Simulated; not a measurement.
# S4Au2Mo2, a composed functional: a self-consistent calculation at fixed positions

Program: an electronic-structure code (development build), plane waves with its own PAW datasets. The cell is a known structure type with other elements put in, then strained and with its atoms displaced. It was generated, and needn't be a real material.

## Input

Lengths are in Å, energies in eV and positions fractional. Keys for the starting density, mixing and convergence are left out.

```yaml
crystal:
  lattice:
    - [1.663601, 2.847822, -0.049001]
    - [-1.598432, 2.810196, 0.017344]
    - [-0.309797, -0.085346, 14.756874]
  atoms:
    - { symbol: S, position: [0.00903, 0.997467, 0.155498] }
    - { symbol: S, position: [0.975737, 0.008935, 0.655344] }
    - { symbol: S, position: [0.983785, 0.990455, 0.343112] }
    - { symbol: S, position: [0.006673, 0.990675, 0.846574] }
    - { symbol: Au, position: [0.008508, 0.006506, 0.504406] }
    - { symbol: Au, position: [0.987007, 0.013811, 0.996431] }
    - { symbol: Mo, position: [0.319226, 0.341082, 0.250943] }
    - { symbol: Mo, position: [0.65583, 0.654995, 0.751712] }
kpoints:
  mp_grid: { grid: [6, 6, 2], shift: [0.5, 0.5, 0.5] }
magnetization:
  spin_polarized: false
scf:
  occupations: { method: gaussian, width: 0.1425 }
  lower_state_search: "off"
hamiltonian:
  pseudopotentials: { kind: paw }
  xc: { exchange: { rpbe: 0.5, pbe: 0.5 }, correlation: pbesol }
basis:
  ecutwfc: 420
```

## Result

- Free energy: -39907.2171 eV per cell, -4988.4021 eV per atom (its zero depends on the PAW datasets)
- Energy extrapolated to zero smearing: -39907.1976 eV per cell
- Valence electrons: 90
- k-points at the start of the run: 36
- Spin: not polarised

Electrons near each atom are the smooth valence density's integral over a sphere (radii in Å: S 1.32, Au 1.40, Mo 1.40). The spheres may overlap, only waves up to 11 Å⁻¹ are summed, and the values aren't ionic charges.

| Atom | Electrons |
|---|---|
| S 1 | 5.78 |
| S 2 | 5.84 |
| S 3 | 5.81 |
| S 4 | 5.89 |
| Au 5 | 17.94 |
| Au 6 | 17.98 |
| Mo 7 | 13.25 |
| Mo 8 | 13.17 |

Long-wave Fourier components of the smooth valence density, as its integral over the cell times exp(-iG·r), in electrons:

| h k l | d, Å | Re | Im |
|---|---|---|---|
| 0 0 1 | 14.747 | 0.17 | 0.86 |
| 0 0 2 | 7.373 | 2.07 | 0.24 |
| 0 0 3 | 4.916 | -0.08 | 2.66 |
| 0 0 4 | 3.687 | 35.9 | -0.87 |
| 0 0 5 | 2.949 | -0.04 | 2.87 |
| 1 0 0 | 2.852 | 24.5 | 0.11 |
| 1 1 0 | 2.828 | 24.8 | -1.14 |
| 1 0 -1 | 2.822 | 12.8 | 1.61 |
| 0 1 0 | 2.797 | 23.0 | -1.32 |
| 1 1 -1 | 2.783 | -12.6 | -1.19 |
| 1 0 1 | 2.779 | -12.5 | 0.66 |
| 1 1 1 | 2.772 | 12.8 | 2.19 |
| 0 1 1 | 2.763 | -11.7 | 0.07 |
| 0 1 -1 | 2.733 | 11.5 | -0.67 |

This state isn't known to be the ground state.
